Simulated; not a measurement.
# Sb4Ca2Rb4, PBE: a self-consistent calculation at fixed positions

Program: an electronic-structure code (development build), plane waves with its own PAW datasets. The cell is a known structure type with other elements put in, at an estimated volume. It was generated, and needn't be a real material.

## Input

Lengths are in Å, energies in eV and positions fractional. Keys for the starting density, mixing and convergence are left out.

```yaml
crystal:
  lattice:
    - [5.187665, 0.0, 0.0]
    - [0.0, 5.187665, 0.0]
    - [0.0, 0.0, 12.801401]
  atoms:
    - { symbol: Sb, position: [0.25, 0.25, 0.368] }
    - { symbol: Sb, position: [0.75, 0.75, 0.632] }
    - { symbol: Ca, position: [0.25, 0.25, 0.749] }
    - { symbol: Ca, position: [0.75, 0.75, 0.251] }
    - { symbol: Rb, position: [0.25, 0.25, 0.108] }
    - { symbol: Rb, position: [0.75, 0.75, 0.892] }
    - { symbol: Sb, position: [0.75, 0.25, 0.0] }
    - { symbol: Sb, position: [0.25, 0.75, 0.0] }
    - { symbol: Rb, position: [0.75, 0.25, 0.5] }
    - { symbol: Rb, position: [0.25, 0.75, 0.5] }
kpoints:
  mp_grid: { grid: [4, 4, 2], shift: [0.5, 0.5, 0.0] }
magnetization:
  spin_polarized: false
scf:
  occupations: { method: cold, width: 0.1538 }
  lower_state_search: "off"
hamiltonian:
  pseudopotentials: { kind: paw }
  xc: pbe
basis:
  ecutwfc: 420
```

## Result

- Free energy: -42636.8514 eV per cell, -4263.6851 eV per atom (its zero depends on the PAW datasets)
- Energy extrapolated to zero smearing: -42636.8547 eV per cell
- Valence electrons: 116
- k-points at the start of the run: 6
- Spin: not polarised

Electrons near each atom are the smooth valence density's integral over a sphere (radii in Å: Sb 1.40, Ca 1.40, Rb 1.40). The spheres may overlap, only waves up to 11 Å⁻¹ are summed, and the values aren't ionic charges.

| Atom | Electrons |
|---|---|
| Sb 1 | 13.17 |
| Sb 2 | 13.17 |
| Ca 3 | 8.21 |
| Ca 4 | 8.21 |
| Rb 5 | 7.68 |
| Rb 6 | 7.68 |
| Sb 7 | 13.12 |
| Sb 8 | 13.12 |
| Rb 9 | 7.61 |
| Rb 10 | 7.61 |

Long-wave Fourier components of the smooth valence density, as its integral over the cell times exp(-iG·r), in electrons:

| h k l | d, Å | Re | Im |
|---|---|---|---|
| 0 0 1 | 12.801 | 5.52 | 0.00 |
| 0 0 2 | 6.401 | 25.1 | 0.00 |
| 0 1 1 | 4.808 | -11.0 | 0.00 |
| 0 1 -1 | 4.808 | 11.0 | 0.00 |
| 1 0 1 | 4.808 | -11.0 | 0.00 |
| 1 0 -1 | 4.808 | 11.0 | 0.00 |
| 0 0 3 | 4.267 | 23.9 | 0.00 |
| 0 1 2 | 4.030 | 10.9 | 0.00 |
| 0 1 -2 | 4.030 | -10.9 | 0.00 |
| 1 0 2 | 4.030 | 10.9 | 0.00 |
| 1 0 -2 | 4.030 | -10.9 | 0.00 |
| 1 1 0 | 3.668 | -12.6 | 0.00 |
| 1 -1 0 | 3.668 | 12.6 | 0.00 |
| 1 1 1 | 3.526 | 16.0 | 0.00 |

This state isn't known to be the ground state.
